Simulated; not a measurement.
# As2Zr2Be2, a composed functional: a self-consistent calculation at fixed positions

Program: an electronic-structure code (development build), plane waves with its own PAW datasets. The cell is a known structure type with other elements put in, at an estimated volume, with no exact symmetry. It was generated, and needn't be a real material.

## Input

Lengths are in Å, energies in eV and positions fractional. Keys for the starting density, mixing and convergence are left out.

```yaml
crystal:
  lattice:
    - [3.98898431, -0.02508248, 0.03678618]
    - [-0.02508248, 3.93615078, -0.02460174]
    - [0.06102211, -0.04081101, 6.67481889]
  atoms:
    - { symbol: As, position: [0.005819, 0.505706, 0.775542] }
    - { symbol: As, position: [0.491796, 0.992402, 0.231826] }
    - { symbol: Zr, position: [0.982487, 0.498131, 0.366239] }
    - { symbol: Zr, position: [0.504732, 0.970885, 0.631071] }
    - { symbol: Be, position: [0.040258, 0.005377, 0.006136] }
    - { symbol: Be, position: [0.465632, 0.546445, 0.020345] }
kpoints:
  mp_grid: { grid: [5, 5, 3], shift: [0.0, 0.5, 0.5] }
magnetization:
  spin_polarized: false
scf:
  occupations: { method: fermi_dirac }
  lower_state_search: "off"
hamiltonian:
  pseudopotentials: { kind: paw }
  xc: { exchange: { slater: 0.68, b88: 0.32 }, correlation: vwn5 }
basis:
  ecutwfc: 420
```

## Result

- Free energy: -18075.8292 eV per cell, -3012.6382 eV per atom (its zero depends on the PAW datasets)
- Energy extrapolated to zero smearing: -18075.7443 eV per cell
- Valence electrons: 58
- k-points at the start of the run: 38
- Spin: not polarised

Electrons near each atom are the smooth valence density's integral over a sphere (radii in Å: As 1.40, Zr 1.40, Be 1.31). The spheres may overlap, only waves up to 11 Å⁻¹ are summed, and the values aren't ionic charges.

| Atom | Electrons |
|---|---|
| As 1 | 14.24 |
| As 2 | 14.34 |
| Zr 3 | 10.03 |
| Zr 4 | 10.03 |
| Be 5 | 1.71 |
| Be 6 | 1.77 |

Long-wave Fourier components of the smooth valence density, as its integral over the cell times exp(-iG·r), in electrons:

| h k l | d, Å | Re | Im |
|---|---|---|---|
| 0 0 1 | 6.674 | -6.95 | -0.47 |
| 1 0 0 | 3.988 | -0.04 | -0.41 |
| 0 1 0 | 3.936 | -0.12 | 2.60 |
| 1 0 1 | 3.451 | 0.84 | 10.5 |
| 0 1 -1 | 3.408 | 0.34 | 11.1 |
| 1 0 -1 | 3.396 | 0.40 | -12.8 |
| 0 1 1 | 3.372 | -1.29 | -12.0 |
| 0 0 2 | 3.337 | -20.4 | 0.68 |
| 1 -1 0 | 2.819 | -29.4 | 0.74 |
| 1 1 0 | 2.784 | -29.0 | -1.95 |
| 1 -1 1 | 2.617 | 3.49 | -0.14 |
| 1 0 2 | 2.583 | -0.37 | 15.1 |
| 1 -1 -1 | 2.577 | 5.60 | -0.41 |
| 1 1 1 | 2.573 | 3.12 | 0.81 |

This state isn't known to be the ground state.
